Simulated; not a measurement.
# K2Cu4S8Ta2, PBE: a self-consistent calculation at fixed positions

Program: an electronic-structure code (development build), plane waves with its own PAW datasets. The cell is a known structure type with other elements put in, at an estimated volume. It was generated, and needn't be a real material.

## Input

Lengths are in Å, energies in eV and positions fractional. Keys for the starting density, mixing and convergence are left out.

```yaml
crystal:
  lattice:
    - [-7.403225, 0.0, 0.0]
    - [0.0, 0.0, 5.46884]
    - [0.0, 9.096537, 2.73442]
  atoms:
    - { symbol: K, position: [0.75, 0.4399, 0.635] }
    - { symbol: K, position: [0.25, 0.0749, 0.365] }
    - { symbol: Cu, position: [0.0, 0.5208, 0.0] }
    - { symbol: Cu, position: [0.5, 0.5208, 0.0] }
    - { symbol: S, position: [0.75, 0.0394, 0.4266] }
    - { symbol: S, position: [0.25, 0.466, 0.5734] }
    - { symbol: Ta, position: [0.75, 0.3901, 0.221] }
    - { symbol: Ta, position: [0.25, 0.6111, 0.779] }
    - { symbol: S, position: [0.9928, 0.8562, 0.781] }
    - { symbol: S, position: [0.0072, 0.6372, 0.219] }
    - { symbol: S, position: [0.5072, 0.8562, 0.781] }
    - { symbol: S, position: [0.4928, 0.6372, 0.219] }
    - { symbol: Cu, position: [0.75, 0.893, 0.2162] }
    - { symbol: Cu, position: [0.25, 0.1092, 0.7838] }
    - { symbol: S, position: [0.75, 0.2499, 0.0074] }
    - { symbol: S, position: [0.25, 0.2573, 0.9926] }
kpoints:
  mp_grid: { grid: [3, 4, 2], shift: [0.5, 0.0, 0.5] }
magnetization:
  spin_polarized: false
scf:
  occupations: { method: fermi_dirac }
  lower_state_search: "off"
hamiltonian:
  pseudopotentials: { kind: paw }
  xc: pbe
basis:
  ecutwfc: 420
```

## Result

- Free energy: -56671.0173 eV per cell, -3541.9386 eV per atom (its zero depends on the PAW datasets)
- Energy extrapolated to zero smearing: -56671.0173 eV per cell
- Valence electrons: 168
- k-points at the start of the run: 8
- Spin: not polarised

Electrons near each atom are the smooth valence density's integral over a sphere (radii in Å: K 1.40, Cu 1.40, S 1.32, Ta 1.40). The spheres may overlap, only waves up to 11 Å⁻¹ are summed, and the values aren't ionic charges.

| Atom | Electrons |
|---|---|
| K 1 | 7.78 |
| K 2 | 7.78 |
| Cu 3 | 18.81 |
| Cu 4 | 18.81 |
| S 5 | 5.39 |
| S 6 | 5.39 |
| Ta 7 | 11.51 |
| Ta 8 | 11.51 |
| S 9 | 5.43 |
| S 10 | 5.43 |
| S 11 | 5.43 |
| S 12 | 5.43 |
| Cu 13 | 18.77 |
| Cu 14 | 18.77 |
| S 15 | 5.46 |
| S 16 | 5.46 |

Long-wave Fourier components of the smooth valence density, as its integral over the cell times exp(-iG·r), in electrons:

| h k l | d, Å | Re | Im |
|---|---|---|---|
| 0 0 1 | 9.097 | 43.2 | 0.00 |
| 1 0 1 | 5.742 | 47.7 | 0.00 |
| 1 0 -1 | 5.742 | -47.7 | 0.00 |
| 0 1 0 | 5.237 | -23.6 | 1.55 |
| 0 1 1 | 5.237 | -23.6 | 1.55 |
| 0 0 2 | 4.548 | -18.1 | 0.00 |
| 1 1 0 | 4.276 | -9.64 | -2.98 |
| 1 1 1 | 4.276 | 9.64 | 2.98 |
| 1 -1 0 | 4.276 | 9.64 | -2.98 |
| 1 -1 -1 | 4.276 | -9.64 | 2.98 |
| 0 1 2 | 4.061 | -37.6 | 6.21 |
| 0 1 -1 | 4.061 | -37.6 | 6.21 |
| 1 0 2 | 3.875 | 25.7 | 0.00 |
| 1 0 -2 | 3.875 | -25.7 | 0.00 |

This state isn't known to be the ground state.
